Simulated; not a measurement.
# Ca2Mo2O8, r2SCAN with spin-orbit coupling: a self-consistent calculation at fixed positions

Program: an electronic-structure code (development build), plane waves with its own PAW datasets. The cell is strained, with displaced atoms. It was generated, and needn't be a real material.

## Input

Lengths are in Å, energies in eV and positions fractional. Keys for the starting density, mixing and convergence are left out.

```yaml
crystal:
  lattice:
    - [-2.68945318, 5.62143899, 2.62404777]
    - [2.56500693, -5.62669448, 2.60024361]
    - [2.64521344, 5.60601232, -2.6358667]
  atoms:
    - { symbol: Ca, position: [0.60676417, 0.23478558, 0.85120238] }
    - { symbol: Ca, position: [0.38209868, 0.75465706, 0.13927357] }
    - { symbol: Mo, position: [0.12090115, 0.25029416, 0.36114932] }
    - { symbol: Mo, position: [0.86817057, 0.74513191, 0.62683874] }
    - { symbol: O, position: [0.1822332, 0.12696405, 0.87306315] }
    - { symbol: O, position: [0.75125151, 0.37254866, 0.55586817] }
    - { symbol: O, position: [0.82055448, 0.87666549, 0.13572168] }
    - { symbol: O, position: [0.25857834, 0.64338113, 0.44805229] }
    - { symbol: O, position: [0.03818114, 0.31652099, 0.7172111] }
    - { symbol: O, position: [0.39950619, 0.15996355, 0.21198905] }
    - { symbol: O, position: [0.95830135, 0.67288429, 0.28452658] }
    - { symbol: O, position: [0.59501608, 0.81256029, 0.78524174] }
kpoints:
  mp_grid: { grid: [4, 5, 4], shift: [0.5, 0.5, 0.0] }
magnetization:
  noncollinear: true
  spin_orbit: true
scf:
  occupations: { method: fermi_dirac, width: 0.0389 }
hamiltonian:
  pseudopotentials: { kind: paw_fr }
  xc: r2scan
basis:
  ecutwfc: 500
```

## Result

- Free energy: -18123.3194 eV per cell, -1510.2766 eV per atom (its zero depends on the PAW datasets)
- Energy extrapolated to zero smearing: -18123.3194 eV per cell
- Valence electrons: 96
- k-points at the start of the run: 40
- Spin: spinor wavefunctions, with every site's spin moment under 0.01 μB

Electrons near each atom are the smooth valence density's integral over a sphere (radii in Å: Ca 1.40, Mo 1.40, O 0.95). The spheres may overlap, only waves up to 11 Å⁻¹ are summed, and the values aren't ionic charges.

| Atom | Electrons |
|---|---|
| Ca 1 | 8.49 |
| Ca 2 | 8.54 |
| Mo 3 | 14.03 |
| Mo 4 | 13.95 |
| O 5 | 5.85 |
| O 6 | 5.87 |
| O 7 | 5.97 |
| O 8 | 5.86 |
| O 9 | 5.62 |
| O 10 | 5.62 |
| O 11 | 5.66 |
| O 12 | 5.67 |

Long-wave Fourier components of the smooth valence density, as its integral over the cell times exp(-iG·r), in electrons:

| h k l | d, Å | Re | Im |
|---|---|---|---|
| 1 -1 1 | 5.614 | 2.67 | 0.92 |
| 0 1 -1 | 4.740 | 9.98 | -0.09 |
| 1 -1 0 | 4.739 | 5.54 | 0.07 |
| 1 0 0 | 4.732 | 9.12 | -0.04 |
| 0 0 1 | 4.710 | -7.32 | -0.26 |
| 1 0 -1 | 3.746 | 0.58 | -0.24 |
| 0 1 0 | 3.633 | 1.23 | 0.49 |
| 2 -1 0 | 3.122 | 28.3 | 1.49 |
| 0 1 -2 | 3.110 | -27.1 | 1.23 |
| 1 -2 1 | 3.060 | 27.0 | -0.15 |
| 2 -2 1 | 3.051 | 8.31 | 0.60 |
| 1 -2 2 | 3.045 | -5.62 | 0.90 |
| 1 0 1 | 3.040 | -26.9 | -2.20 |
| 2 -1 1 | 3.039 | -4.49 | -0.78 |

This state isn't known to be the ground state.
